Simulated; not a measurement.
# O, PBE: a self-consistent calculation at fixed positions

Program: an electronic-structure code (development build), plane waves with its own PAW datasets. The system is an isolated atom, molecule or cluster in a periodic box.

## Input

Lengths are in Å, energies in eV and positions fractional. Keys for the starting density, mixing and convergence are left out.

```yaml
crystal:
  lattice:
    - [7.986226, 0.0, 0.0]
    - [0.0, 8.87855, 0.0]
    - [0.0, 0.0, 8.275889]
  atoms:
    - { symbol: O, position: [0.430786, 0.522023, 0.757811] }
kpoints:
  mp_grid: { grid: [1, 1, 1], shift: [0.0, 0.0, 0.0] }
magnetization:
  spin_polarized: false
scf:
  occupations: { method: fermi_dirac }
  lower_state_search: "off"
hamiltonian:
  pseudopotentials: { kind: paw }
  xc: pbe
basis:
  ecutwfc: 420
```

## Result

- Free energy: -560.3390 eV per cell, -560.3390 eV per atom (its zero depends on the PAW datasets)
- Energy extrapolated to zero smearing: -560.1481 eV per cell
- Valence electrons: 6
- k-points at the start of the run: 1
- Spin: not polarised

Electrons near each atom are the smooth valence density's integral over a sphere (radii in Å: O 0.95). The spheres may overlap, only waves up to 11 Å⁻¹ are summed, and the values aren't ionic charges.

| Atom | Electrons |
|---|---|
| O 1 | 5.00 |

Long-wave Fourier components of the smooth valence density, as its integral over the cell times exp(-iG·r), in electrons:

| h k l | d, Å | Re | Im |
|---|---|---|---|
| 0 1 0 | 8.879 | -5.68 | 0.79 |
| 0 0 1 | 8.276 | 0.28 | 5.69 |
| 1 0 0 | 7.986 | -5.15 | -2.39 |
| 0 1 1 | 6.054 | -1.02 | -5.36 |
| 0 1 -1 | 6.054 | 0.49 | 5.43 |
| 1 1 0 | 5.938 | 5.19 | 1.59 |
| 1 -1 0 | 5.938 | 4.56 | 2.95 |
| 1 0 1 | 5.747 | 2.03 | -5.00 |
| 1 0 -1 | 5.747 | -2.51 | 4.78 |
| 1 1 1 | 4.824 | -1.27 | 5.01 |
| 1 1 -1 | 4.824 | 1.75 | -4.87 |
| 1 -1 1 | 4.824 | -2.59 | 4.48 |
| 1 -1 -1 | 4.824 | 3.01 | -4.20 |
| 0 2 0 | 4.439 | 4.85 | -1.38 |

This state isn't known to be the ground state.
